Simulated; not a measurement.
# Rb4Sb6, r2SCAN: a self-consistent calculation at fixed positions

Program: an electronic-structure code (development build), plane waves with its own PAW datasets. The cell is a known structure type with other elements put in, then strained and with its atoms displaced. It was generated, and needn't be a real material.

## Input

Lengths are in Å, energies in eV and positions fractional. Keys for the starting density, mixing and convergence are left out.

```yaml
crystal:
  lattice:
    - [-5.048203, 0.022571, 4.850127]
    - [5.051306, -0.000664, 4.853448]
    - [-0.016076, 7.735743, 4.869573]
  atoms:
    - { symbol: Rb, position: [0.726859, 0.28602, 0.991338] }
    - { symbol: Rb, position: [0.26701, 0.710597, 0.013023] }
    - { symbol: Rb, position: [0.754222, 0.250693, 0.497256] }
    - { symbol: Rb, position: [0.237503, 0.750333, 0.51669] }
    - { symbol: Sb, position: [0.125151, 0.131795, 0.155807] }
    - { symbol: Sb, position: [0.281555, 0.288629, 0.843366] }
    - { symbol: Sb, position: [0.859836, 0.875909, 0.855864] }
    - { symbol: Sb, position: [0.722108, 0.712348, 0.152657] }
    - { symbol: Sb, position: [0.85844, 0.85714, 0.2862] }
    - { symbol: Sb, position: [0.144163, 0.151393, 0.694793] }
kpoints:
  mp_grid: { grid: [3, 3, 3], shift: [0.5, 0.0, 0.0] }
magnetization:
  spin_polarized: false
scf:
  occupations: { method: fermi_dirac }
  lower_state_search: "off"
hamiltonian:
  pseudopotentials: { kind: paw }
  xc: r2scan
basis:
  ecutwfc: 500
```

## Result

- Free energy: -52101.6749 eV per cell, -5210.1675 eV per atom (its zero depends on the PAW datasets)
- Energy extrapolated to zero smearing: -52101.6744 eV per cell
- Valence electrons: 126
- k-points at the start of the run: 14
- Spin: not polarised

Electrons near each atom are the smooth valence density's integral over a sphere (radii in Å: Rb 1.40, Sb 1.40). The spheres may overlap, only waves up to 11 Å⁻¹ are summed, and the values aren't ionic charges.

| Atom | Electrons |
|---|---|
| Rb 1 | 7.49 |
| Rb 2 | 7.49 |
| Rb 3 | 7.47 |
| Rb 4 | 7.47 |
| Sb 5 | 13.72 |
| Sb 6 | 13.60 |
| Sb 7 | 13.76 |
| Sb 8 | 13.78 |
| Sb 9 | 13.86 |
| Sb 10 | 13.69 |

Long-wave Fourier components of the smooth valence density, as its integral over the cell times exp(-iG·r), in electrons:

| h k l | d, Å | Re | Im |
|---|---|---|---|
| 0 0 1 | 7.725 | 23.7 | -0.35 |
| 1 0 1 | 6.388 | 25.5 | 0.70 |
| 0 1 1 | 6.376 | 25.2 | 0.98 |
| 0 1 0 | 6.375 | 24.3 | -0.88 |
| 1 0 0 | 6.357 | 28.0 | 0.74 |
| 1 -1 0 | 5.050 | 47.8 | 1.50 |
| 1 1 1 | 4.852 | -17.1 | 1.39 |
| 1 -1 1 | 4.236 | 18.2 | -0.17 |
| 1 -1 -1 | 4.218 | 21.6 | 2.01 |
| 1 0 2 | 4.160 | -23.2 | -1.46 |
| 0 1 2 | 4.148 | -18.5 | 0.40 |
| 0 1 -1 | 4.148 | -22.3 | 2.33 |
| 1 0 -1 | 4.134 | -20.8 | 3.64 |
| 1 1 2 | 4.117 | -6.42 | -0.33 |

This state isn't known to be the ground state.
